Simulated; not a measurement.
# Co2C2O6, r2SCAN +U: a self-consistent calculation at fixed positions

Program: an electronic-structure code (development build), plane waves with its own PAW datasets. The cell matches entry 1548825 of the Crystallography Open Database, at 0.984 times its volume per atom.

## Input

Lengths are in Å, energies in eV and positions fractional. Keys for the starting density, mixing and convergence are left out.

```yaml
crystal:
  lattice:
    - [2.31818735, 1.33841032, 4.96046741]
    - [-2.31818735, 1.33841032, 4.96046741]
    - [0.0, -2.6768107, 4.96046741]
  atoms:
    - { symbol: Co, position: [0.0, 0.0, 0.0], spin: 3.0 }
    - { symbol: Co, position: [0.5, 0.5, 0.5], spin: -3.0 }
    - { symbol: C, position: [0.25, 0.25, 0.25] }
    - { symbol: C, position: [0.75, 0.75, 0.75] }
    - { symbol: O, position: [0.5266, 0.9734, 0.25] }
    - { symbol: O, position: [0.25, 0.5266, 0.9734] }
    - { symbol: O, position: [0.9734, 0.25, 0.5266] }
    - { symbol: O, position: [0.4734, 0.0266, 0.75] }
    - { symbol: O, position: [0.75, 0.4734, 0.0266] }
    - { symbol: O, position: [0.0266, 0.75, 0.4734] }
kpoints:
  mp_grid: { grid: [5, 5, 5], shift: [0.5, 0.5, 0.5] }
magnetization:
  spin_polarized: true
scf:
  occupations: { method: fermi_dirac, width: 0.0233 }
hamiltonian:
  pseudopotentials: { kind: paw }
  xc: r2scan
  hubbard:
    projectors: all-electron-ortho-atomic
    sites:
      - { species: Co, l: d, u_eff: 1.94 }
      - { species: O, l: p, u_eff: 1.3 }
basis:
  ecutwfc: 500
```

## Result

- Free energy: -14172.4186 eV per cell, -1417.2419 eV per atom (its zero depends on the PAW datasets)
- Energy extrapolated to zero smearing: -14172.4186 eV per cell
- Valence electrons: 78
- k-points at the start of the run: 23
- Spin: collinear
- Total spin moment of the cell: about 0.0 μB

Electrons near each atom are the smooth valence density's integral over a sphere (radii in Å: Co 1.39, C 1.06, O 0.95). The spheres may overlap, only waves up to 11 Å⁻¹ are summed, and the values aren't ionic charges. The spin moments are the program's own, from other spheres that don't overlap.

| Atom | Electrons | Spin moment, μB |
|---|---|---|
| Co 1 | 16.29 | 2.64 |
| Co 2 | 16.29 | -2.64 |
| C 3 | 5.97 | 0.00 |
| C 4 | 5.97 | 0.00 |
| O 5 | 6.05 | 0.00 |
| O 6 | 6.05 | 0.00 |
| O 7 | 6.05 | 0.00 |
| O 8 | 6.05 | 0.00 |
| O 9 | 6.05 | 0.00 |
| O 10 | 6.05 | 0.00 |

Long-wave Fourier components of the smooth valence density, as its integral over the cell times exp(-iG·r), in electrons:

| h k l | d, Å | Re | Im |
|---|---|---|---|
| 1 1 0 | 3.534 | 15.5 | 0.00 |
| 0 1 1 | 3.534 | 15.5 | 0.00 |
| 1 0 1 | 3.534 | 15.5 | 0.00 |
| 1 2 1 | 2.729 | 32.8 | 0.00 |
| 2 1 1 | 2.729 | 32.8 | 0.00 |
| 1 1 2 | 2.729 | 32.8 | 0.00 |
| 2 2 2 | 2.480 | -4.05 | 0.00 |
| 0 1 -1 | 2.318 | 14.8 | 0.00 |
| 1 0 -1 | 2.318 | 14.8 | 0.00 |
| 1 -1 0 | 2.318 | 14.8 | 0.00 |
| 1 2 0 | 2.100 | -15.0 | 0.00 |
| 2 1 0 | 2.100 | 15.0 | 0.00 |
| 0 2 1 | 2.100 | 15.0 | 0.00 |
| 2 0 1 | 2.100 | -15.0 | 0.00 |

This state isn't known to be the ground state.
